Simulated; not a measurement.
# Cs2Pd2Na2H6, PBE: a self-consistent calculation at fixed positions

Program: an electronic-structure code (development build), plane waves with its own PAW datasets. The cell is a known structure type with other elements put in, at an estimated volume. It was generated, and needn't be a real material.

## Input

Lengths are in Å, energies in eV and positions fractional. Keys for the starting density, mixing and convergence are left out.

```yaml
crystal:
  lattice:
    - [3.151533, 5.458614, 0.0]
    - [-3.151533, 5.458614, 0.0]
    - [0.0, 0.0, 6.316615]
  atoms:
    - { symbol: Cs, position: [0.6667, 0.6666, 0.25] }
    - { symbol: Cs, position: [0.3334, 0.3333, 0.75] }
    - { symbol: Pd, position: [0.3333, 0.3334, 0.25] }
    - { symbol: Pd, position: [0.6666, 0.6667, 0.75] }
    - { symbol: Na, position: [0.0, 0.0, 0.0] }
    - { symbol: Na, position: [0.0, 0.0, 0.5] }
    - { symbol: H, position: [0.1563, 0.1562, 0.25] }
    - { symbol: H, position: [0.8438, 0.3125, 0.75] }
    - { symbol: H, position: [0.6875, 0.1563, 0.25] }
    - { symbol: H, position: [0.8437, 0.8438, 0.75] }
    - { symbol: H, position: [0.1562, 0.6875, 0.25] }
    - { symbol: H, position: [0.3125, 0.8437, 0.75] }
kpoints:
  mp_grid: { grid: [4, 4, 3], shift: [0.0, 0.0, 0.0] }
magnetization:
  spin_polarized: false
scf:
  occupations: { method: fermi_dirac }
  lower_state_search: "off"
hamiltonian:
  pseudopotentials: { kind: paw }
  xc: pbe
basis:
  ecutwfc: 420
```

## Result

- Free energy: -28354.7179 eV per cell, -2362.8932 eV per atom (its zero depends on the PAW datasets)
- Energy extrapolated to zero smearing: -28354.5756 eV per cell
- Valence electrons: 78
- k-points at the start of the run: 20
- Spin: not polarised

Electrons near each atom are the smooth valence density's integral over a sphere (radii in Å: Cs 1.40, Pd 1.40, Na 1.40, H 0.66). The spheres may overlap, only waves up to 11 Å⁻¹ are summed, and the values aren't ionic charges.

| Atom | Electrons |
|---|---|
| Cs 1 | 6.71 |
| Cs 2 | 6.71 |
| Pd 3 | 17.13 |
| Pd 4 | 17.13 |
| Na 5 | 8.28 |
| Na 6 | 8.28 |
| H 7 | 0.60 |
| H 8 | 0.60 |
| H 9 | 0.60 |
| H 10 | 0.60 |
| H 11 | 0.60 |
| H 12 | 0.60 |

Long-wave Fourier components of the smooth valence density, as its integral over the cell times exp(-iG·r), in electrons:

| h k l | d, Å | Re | Im |
|---|---|---|---|
| 0 1 0 | 5.459 | -4.65 | 0.00 |
| 1 0 0 | 5.459 | -4.65 | 0.00 |
| 1 1 0 | 5.459 | -4.64 | 0.00 |
| 0 1 1 | 4.130 | -17.4 | 0.01 |
| 0 1 -1 | 4.130 | 17.4 | -0.01 |
| 1 0 1 | 4.130 | -17.4 | -0.01 |
| 1 0 -1 | 4.130 | 17.4 | 0.01 |
| 1 1 1 | 4.130 | 17.4 | 0.00 |
| 1 1 -1 | 4.130 | -17.4 | 0.00 |
| 0 0 2 | 3.158 | -21.7 | 0.00 |
| 1 -1 0 | 3.151 | 42.9 | 0.01 |
| 1 2 0 | 3.151 | 42.9 | -0.01 |
| 2 1 0 | 3.151 | 42.9 | 0.01 |
| 0 1 2 | 2.734 | 24.9 | 0.00 |

This state isn't known to be the ground state.
